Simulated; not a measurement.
# Cu4I4, a composed functional: a self-consistent calculation at fixed positions

Program: an electronic-structure code (development build), plane waves with its own PAW datasets. The cell is strained, with displaced atoms. It was generated, and needn't be a real material.

## Input

Lengths are in Å, energies in eV and positions fractional. Keys for the starting density, mixing and convergence are left out.

```yaml
crystal:
  lattice:
    - [-6.430348, 3.299558, 2.894146]
    - [3.271221, -3.395633, 5.996461]
    - [3.044871, 3.029061, -0.07011]
  atoms:
    - { symbol: Cu, position: [0.024107, 0.029944, 0.012958] }
    - { symbol: Cu, position: [0.00733, 0.531314, 0.476254] }
    - { symbol: Cu, position: [0.479514, 0.745891, 0.333368] }
    - { symbol: Cu, position: [0.538147, 0.237209, 0.73427] }
    - { symbol: I, position: [0.150697, 0.20785, 0.547362] }
    - { symbol: I, position: [0.157138, 0.67966, 0.104316] }
    - { symbol: I, position: [0.586684, 0.980331, 0.839637] }
    - { symbol: I, position: [0.693175, 0.409463, 0.390504] }
kpoints:
  mp_grid: { grid: [3, 3, 5], shift: [0.5, 0.0, 0.5] }
magnetization:
  spin_polarized: false
scf:
  occupations: { method: fermi_dirac, width: 0.0496 }
  lower_state_search: "off"
hamiltonian:
  pseudopotentials: { kind: paw }
  xc:
    exchange: { pbe: { weight: 1.0, kappa: 1.193, mu: 0.1582 } }
    correlation: pbe
basis:
  ecutwfc: 420
```

## Result

- Free energy: -56237.2186 eV per cell, -7029.6523 eV per atom (its zero depends on the PAW datasets)
- Energy extrapolated to zero smearing: -56237.2186 eV per cell
- Valence electrons: 144
- k-points at the start of the run: 23
- Spin: not polarised

Electrons near each atom are the smooth valence density's integral over a sphere (radii in Å: Cu 1.40, I 1.40). The spheres may overlap, only waves up to 11 Å⁻¹ are summed, and the values aren't ionic charges.

| Atom | Electrons |
|---|---|
| Cu 1 | 18.27 |
| Cu 2 | 18.76 |
| Cu 3 | 18.45 |
| Cu 4 | 18.99 |
| I 5 | 15.11 |
| I 6 | 15.25 |
| I 7 | 15.37 |
| I 8 | 15.25 |

Long-wave Fourier components of the smooth valence density, as its integral over the cell times exp(-iG·r), in electrons:

| h k l | d, Å | Re | Im |
|---|---|---|---|
| 0 1 0 | 7.345 | 0.79 | -7.15 |
| 1 0 0 | 7.170 | -0.64 | -4.49 |
| 1 -1 0 | 6.001 | -22.6 | -3.35 |
| 1 1 0 | 4.554 | 1.76 | -3.15 |
| 1 0 -1 | 4.141 | 13.1 | 8.70 |
| 0 0 1 | 4.085 | -14.7 | -3.00 |
| 0 1 -1 | 3.739 | 3.71 | -10.2 |
| 1 -2 0 | 3.697 | 62.8 | 43.8 |
| 1 -1 -1 | 3.687 | -2.81 | 2.56 |
| 0 2 0 | 3.672 | -3.26 | -16.7 |
| 2 -1 0 | 3.630 | 29.6 | -12.4 |
| 2 0 0 | 3.585 | 47.8 | -48.7 |
| 1 1 -1 | 3.532 | 55.2 | 40.3 |
| 0 1 1 | 3.422 | 69.7 | 33.5 |

This state isn't known to be the ground state.
